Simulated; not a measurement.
# La3Mg3Ba3, r2SCAN: a self-consistent calculation at fixed positions

Program: an electronic-structure code (development build), plane waves with its own PAW datasets. The cell is a known structure type with other elements put in, at an estimated volume. It was generated, and needn't be a real material.

## Input

Lengths are in Å, energies in eV and positions fractional. Keys for the starting density, mixing and convergence are left out.

```yaml
crystal:
  lattice:
    - [8.082013, 0.0, 0.0]
    - [-4.041006, 6.999232, 0.0]
    - [0.0, 0.0, 4.942927]
  atoms:
    - { symbol: La, position: [0.42374, 0.0, 0.0] }
    - { symbol: La, position: [0.57626, 0.57626, 0.0] }
    - { symbol: La, position: [0.0, 0.42374, 0.0] }
    - { symbol: Mg, position: [0.7552, 0.0, 0.5] }
    - { symbol: Mg, position: [0.2448, 0.2448, 0.5] }
    - { symbol: Mg, position: [0.0, 0.7552, 0.5] }
    - { symbol: Ba, position: [0.0, 0.0, 0.0] }
    - { symbol: Ba, position: [0.6667, 0.3333, 0.5] }
    - { symbol: Ba, position: [0.3333, 0.6667, 0.5] }
kpoints:
  mp_grid: { grid: [3, 3, 4], shift: [0.0, 0.0, 0.5] }
magnetization:
  spin_polarized: false
scf:
  occupations: { method: fermi_dirac }
  lower_state_search: "off"
hamiltonian:
  pseudopotentials: { kind: paw }
  xc: r2scan
basis:
  ecutwfc: 500
```

## Result

- Free energy: -42463.8469 eV per cell, -4718.2052 eV per atom (its zero depends on the PAW datasets)
- Energy extrapolated to zero smearing: -42463.6770 eV per cell
- Valence electrons: 93
- k-points at the start of the run: 8
- Spin: not polarised

Electrons near each atom are the smooth valence density's integral over a sphere (radii in Å: La 1.40, Mg 1.40, Ba 1.40). The spheres may overlap, only waves up to 11 Å⁻¹ are summed, and the values aren't ionic charges.

| Atom | Electrons |
|---|---|
| La 1 | 8.25 |
| La 2 | 8.25 |
| La 3 | 8.25 |
| Mg 4 | 8.97 |
| Mg 5 | 8.97 |
| Mg 6 | 8.97 |
| Ba 7 | 7.54 |
| Ba 8 | 7.57 |
| Ba 9 | 7.57 |

Long-wave Fourier components of the smooth valence density, as its integral over the cell times exp(-iG·r), in electrons:

| h k l | d, Å | Re | Im |
|---|---|---|---|
| 1 0 0 | 6.999 | 2.90 | 0.00 |
| 0 1 0 | 6.999 | 2.90 | 0.00 |
| 1 -1 0 | 6.999 | 2.89 | 0.00 |
| 0 0 1 | 4.943 | -10.4 | 0.00 |
| 1 1 0 | 4.041 | 1.00 | 5.31 |
| 1 -2 0 | 4.041 | 1.00 | 5.31 |
| 2 -1 0 | 4.041 | 1.00 | -5.31 |
| 0 1 1 | 4.038 | -2.74 | 0.00 |
| 0 1 -1 | 4.038 | -2.74 | 0.00 |
| 1 0 1 | 4.038 | -2.74 | 0.00 |
| 1 0 -1 | 4.038 | -2.74 | 0.00 |
| 1 -1 1 | 4.038 | -2.73 | 0.00 |
| 1 -1 -1 | 4.038 | -2.73 | 0.00 |
| 2 0 0 | 3.500 | 3.12 | 0.00 |

This state isn't known to be the ground state.
